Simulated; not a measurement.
# SnHgK2Se4, r2SCAN: a self-consistent calculation at fixed positions

Program: an electronic-structure code (development build), plane waves with its own PAW datasets. The cell is strained, with displaced atoms. It was generated, and needn't be a real material.

## Input

Lengths are in Å, energies in eV and positions fractional. Keys for the starting density, mixing and convergence are left out.

```yaml
crystal:
  lattice:
    - [-4.282617, 4.153201, 3.36432]
    - [4.239393, -4.372753, 3.569024]
    - [4.044802, 4.134938, -3.619205]
  atoms:
    - { symbol: Sn, position: [0.480783, 0.489987, 0.982487] }
    - { symbol: Hg, position: [0.001247, 0.002875, 0.014129] }
    - { symbol: K, position: [0.495199, 0.994288, 0.507834] }
    - { symbol: K, position: [0.015647, 0.490505, 0.482014] }
    - { symbol: Se, position: [0.548467, 0.552074, 0.662821] }
    - { symbol: Se, position: [0.420171, 0.100463, 0.001293] }
    - { symbol: Se, position: [0.92267, 0.912017, 0.335769] }
    - { symbol: Se, position: [0.09108, 0.421185, 0.000502] }
kpoints:
  mp_grid: { grid: [4, 4, 3], shift: [0.0, 0.0, 0.0] }
magnetization:
  spin_polarized: false
scf:
  occupations: { method: fermi_dirac }
  lower_state_search: "off"
hamiltonian:
  pseudopotentials: { kind: paw }
  xc: r2scan
total_charge: -1
basis:
  ecutwfc: 500
```

## Result

- Free energy: -44862.4084 eV per cell, -5607.8010 eV per atom (its zero depends on the PAW datasets)
- Energy extrapolated to zero smearing: -44862.3578 eV per cell
- Valence electrons: 117
- k-points at the start of the run: 26
- Spin: not polarised

Electrons near each atom are the smooth valence density's integral over a sphere (radii in Å: Sn 1.40, Hg 1.40, K 1.40, Se 1.40). The spheres may overlap, only waves up to 11 Å⁻¹ are summed, and the values aren't ionic charges.

| Atom | Electrons |
|---|---|
| Sn 1 | 12.42 |
| Hg 2 | 18.71 |
| K 3 | 7.83 |
| K 4 | 7.84 |
| Se 5 | 15.16 |
| Se 6 | 15.11 |
| Se 7 | 15.13 |
| Se 8 | 15.13 |

Long-wave Fourier components of the smooth valence density, as its integral over the cell times exp(-iG·r), in electrons:

| h k l | d, Å | Re | Im |
|---|---|---|---|
| 1 -1 0 | 6.024 | 30.4 | 0.99 |
| 0 0 1 | 5.685 | 28.1 | -0.96 |
| 0 1 -1 | 5.480 | 3.01 | 1.30 |
| 1 0 -1 | 5.349 | 3.84 | 5.44 |
| 0 1 0 | 5.271 | 3.29 | -4.26 |
| 1 0 0 | 5.150 | 4.17 | -5.95 |
| 1 -1 -1 | 4.137 | 13.6 | -0.55 |
| 1 -1 1 | 4.133 | 11.6 | -0.23 |
| 1 1 -1 | 3.461 | -12.7 | -0.98 |
| 1 -2 1 | 3.395 | 5.49 | -37.1 |
| 1 -2 0 | 3.345 | 5.48 | -34.5 |
| 2 -1 -1 | 3.302 | 3.35 | 35.9 |
| 0 1 -2 | 3.288 | 6.38 | -30.1 |
| 1 0 -2 | 3.260 | 5.91 | -34.0 |

This state isn't known to be the ground state.
